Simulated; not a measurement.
# SeRb2Cl6, a composed functional: a self-consistent calculation at fixed positions

Program: an electronic-structure code (development build), plane waves with its own PAW datasets. The cell matches entry 1010186 of the Crystallography Open Database, at 0.992 times its volume per atom.

## Input

Lengths are in Å, energies in eV and positions fractional. Keys for the starting density, mixing and convergence are left out.

```yaml
crystal:
  lattice:
    - [0.0, 4.97594, 4.97594]
    - [4.97594, 0.0, 4.97594]
    - [4.97594, 4.97594, 0.0]
  atoms:
    - { symbol: Se, position: [0.0, 0.0, 0.0] }
    - { symbol: Rb, position: [0.25, 0.25, 0.25] }
    - { symbol: Rb, position: [0.75, 0.75, 0.75] }
    - { symbol: Cl, position: [0.76, 0.24, 0.24] }
    - { symbol: Cl, position: [0.24, 0.76, 0.24] }
    - { symbol: Cl, position: [0.24, 0.76, 0.76] }
    - { symbol: Cl, position: [0.76, 0.24, 0.76] }
    - { symbol: Cl, position: [0.24, 0.24, 0.76] }
    - { symbol: Cl, position: [0.76, 0.76, 0.24] }
kpoints:
  mp_grid: { grid: [2, 2, 2], shift: [0, 0, 0] }
magnetization:
  spin_polarized: false
scf:
  occupations: { method: fermi_dirac }
hamiltonian:
  pseudopotentials: { kind: paw }
  xc:
    exchange: pbe
    correlation: pbe
    exx: { coeff: 0.404, omega: 0.307 }
basis:
  ecutwfc: 420
```

## Result

The hybrid ran on the mesh above. Its free energy and density were then corrected to a 3×3×3 mesh, by adding the change that a PBE run showed between the two meshes.

- Free energy: -18506.8148 eV per cell, -2056.3128 eV per atom (its zero depends on the PAW datasets)
- Valence electrons: 76
- k-points at the start of the run: 3
- Spin: not polarised

Electrons near each atom are the smooth valence density's integral over a sphere (radii in Å: Se 1.40, Rb 1.40, Cl 1.28). The spheres may overlap, only waves up to 11 Å⁻¹ are summed, and the values aren't ionic charges.

| Atom | Electrons |
|---|---|
| Se 1 | 14.85 |
| Rb 2 | 7.45 |
| Rb 3 | 7.45 |
| Cl 4 | 6.22 |
| Cl 5 | 6.22 |
| Cl 6 | 6.22 |
| Cl 7 | 6.22 |
| Cl 8 | 6.22 |
| Cl 9 | 6.22 |

Long-wave Fourier components of the smooth valence density, as its integral over the cell times exp(-iG·r), in electrons:

| h k l | d, Å | Re | Im |
|---|---|---|---|
| 0 0 1 | 5.746 | 16.1 | 0.00 |
| 0 1 0 | 5.746 | 16.1 | 0.00 |
| 1 0 0 | 5.746 | 16.1 | 0.00 |
| 1 1 1 | 5.746 | 16.1 | 0.00 |
| 0 1 1 | 4.976 | 11.4 | 0.00 |
| 1 0 1 | 4.976 | 11.4 | 0.00 |
| 1 1 0 | 4.976 | 11.4 | 0.00 |
| 0 1 -1 | 3.518 | 13.0 | 0.00 |
| 1 0 -1 | 3.518 | 13.0 | 0.00 |
| 1 1 2 | 3.518 | 13.0 | 0.00 |
| 1 2 1 | 3.518 | 13.0 | 0.00 |
| 1 -1 0 | 3.518 | 13.0 | 0.00 |
| 2 1 1 | 3.518 | 13.0 | 0.00 |
| 0 1 2 | 3.001 | 10.1 | 0.00 |

This state isn't known to be the ground state.
